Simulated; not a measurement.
# Nd5Cd5, PBE: a self-consistent calculation at fixed positions

Program: an electronic-structure code (development build), plane waves with its own PAW datasets. The cell is a slab in vacuum. It was generated, and needn't be a real material.

## Input

Lengths are in Å, energies in eV and positions fractional. Keys for the starting density, mixing and convergence are left out.

```yaml
crystal:
  lattice:
    - [3.802167, 0.0, 0.0]
    - [-0.075819, -5.145988, 0.0]
    - [0.0, 0.0, 28.34264802]
  atoms:
    - { symbol: Nd, position: [0.465494, 0.263217, 0.30821721] }
    - { symbol: Nd, position: [0.541598, 0.710445, 0.40544114] }
    - { symbol: Nd, position: [0.627172, 0.164477, 0.50264416] }
    - { symbol: Nd, position: [0.656301, 0.72624, 0.60449688] }
    - { symbol: Nd, position: [0.704501, 0.242511, 0.69582177] }
    - { symbol: Cd, position: [0.021389, 0.745793, 0.29990141] }
    - { symbol: Cd, position: [0.043843, 0.214144, 0.40755821] }
    - { symbol: Cd, position: [0.086539, 0.724628, 0.49368539] }
    - { symbol: Cd, position: [0.154052, 0.220953, 0.59183194] }
    - { symbol: Cd, position: [0.12663, 0.767548, 0.70009859] }
kpoints:
  mp_grid: { grid: [5, 4, 1], shift: [0.5, 0.5, 0.0] }
magnetization:
  spin_polarized: false
scf:
  occupations: { method: cold, width: 0.0741 }
  lower_state_search: "off"
hamiltonian:
  pseudopotentials: { kind: paw }
  xc: pbe
efield:
  axis: 3
  dipole_correction: true
basis:
  ecutwfc: 420
```

## Result

- Free energy: -77916.8796 eV per cell, -7791.6880 eV per atom (its zero depends on the PAW datasets)
- Energy extrapolated to zero smearing: -77916.8360 eV per cell
- Valence electrons: 170
- k-points at the start of the run: 10
- Spin: not polarised

Electrons near each atom are the smooth valence density's integral over a sphere (radii in Å: Nd 1.40, Cd 1.40). The spheres may overlap, only waves up to 11 Å⁻¹ are summed, and the values aren't ionic charges.

| Atom | Electrons |
|---|---|
| Nd 1 | 11.52 |
| Nd 2 | 11.55 |
| Nd 3 | 11.58 |
| Nd 4 | 11.52 |
| Nd 5 | 11.53 |
| Cd 6 | 18.78 |
| Cd 7 | 18.86 |
| Cd 8 | 18.88 |
| Cd 9 | 18.86 |
| Cd 10 | 18.83 |

Long-wave Fourier components of the smooth valence density, as its integral over the cell times exp(-iG·r), in electrons:

| h k l | d, Å | Re | Im |
|---|---|---|---|
| 0 0 1 | 28.343 | -111 | 0.20 |
| 0 0 2 | 14.171 | 5.00 | 1.15 |
| 0 0 3 | 9.447 | 35.4 | -3.17 |
| 0 0 4 | 7.086 | 1.24 | 4.15 |
| 0 0 5 | 5.668 | -29.1 | -4.31 |
| 0 1 0 | 5.146 | 6.57 | 8.58 |
| 0 1 1 | 5.063 | -4.96 | 4.10 |
| 0 1 -1 | 5.063 | -5.80 | -3.49 |
| 0 1 2 | 4.837 | 2.21 | -14.3 |
| 0 1 -2 | 4.837 | 3.85 | -8.67 |
| 0 0 6 | 4.724 | -0.72 | 4.84 |
| 0 1 3 | 4.519 | 0.69 | 1.08 |
| 0 1 -3 | 4.519 | -3.68 | 3.21 |
| 0 1 4 | 4.164 | -4.04 | 24.7 |

This state isn't known to be the ground state.
